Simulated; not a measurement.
# Rh3, PBE: a self-consistent calculation at fixed positions

Program: an electronic-structure code (development build), plane waves with its own PAW datasets. The cell is a crystal's, with a point defect. It was generated, and needn't be a real material.

## Input

Lengths are in Å, energies in eV and positions fractional. Keys for the starting density, mixing and convergence are left out.

```yaml
crystal:
  lattice:
    - [4.013142, 0.010216, 0.001601]
    - [0.010216, 4.030366, 0.012561]
    - [0.001601, 0.012561, 4.033916]
  atoms:
    - { symbol: Rh, position: [0.001416, 0.461289, 0.482857] }
    - { symbol: Rh, position: [0.511745, 0.064421, 0.550054] }
    - { symbol: Rh, position: [0.501674, 0.573544, 0.046996] }
kpoints:
  mp_grid: { grid: [5, 5, 5], shift: [0.5, 0.0, 0.0] }
magnetization:
  spin_polarized: false
scf:
  occupations: { method: fermi_dirac }
  lower_state_search: "off"
hamiltonian:
  pseudopotentials: { kind: paw }
  xc: pbe
basis:
  ecutwfc: 420
```

## Result

- Free energy: -19205.2867 eV per cell, -6401.7622 eV per atom (its zero depends on the PAW datasets)
- Energy extrapolated to zero smearing: -19205.1676 eV per cell
- Valence electrons: 51
- k-points at the start of the run: 63
- Spin: not polarised

Electrons near each atom are the smooth valence density's integral over a sphere (radii in Å: Rh 1.40). The spheres may overlap, only waves up to 11 Å⁻¹ are summed, and the values aren't ionic charges.

| Atom | Electrons |
|---|---|
| Rh 1 | 15.94 |
| Rh 2 | 15.94 |
| Rh 3 | 15.87 |

Long-wave Fourier components of the smooth valence density, as its integral over the cell times exp(-iG·r), in electrons:

| h k l | d, Å | Re | Im |
|---|---|---|---|
| 0 0 1 | 4.034 | -12.7 | -1.19 |
| 0 1 0 | 4.030 | -12.2 | -2.48 |
| 1 0 0 | 4.013 | -12.8 | 0.97 |
| 0 1 1 | 2.860 | -5.45 | 17.3 |
| 1 1 0 | 2.851 | -9.81 | -2.31 |
| 1 0 1 | 2.846 | -10.3 | -1.79 |
| 1 0 -1 | 2.844 | -9.91 | 0.74 |
| 0 1 -1 | 2.842 | -10.0 | 3.99 |
| 1 -1 0 | 2.837 | -10.2 | 3.65 |
| 1 1 1 | 2.334 | 19.5 | -8.82 |
| 1 -1 -1 | 2.325 | 20.2 | 7.60 |
| 1 1 -1 | 2.323 | 24.3 | -1.75 |
| 1 -1 1 | 2.316 | 24.3 | 0.23 |
| 0 0 2 | 2.017 | 17.7 | -6.33 |

This state isn't known to be the ground state.
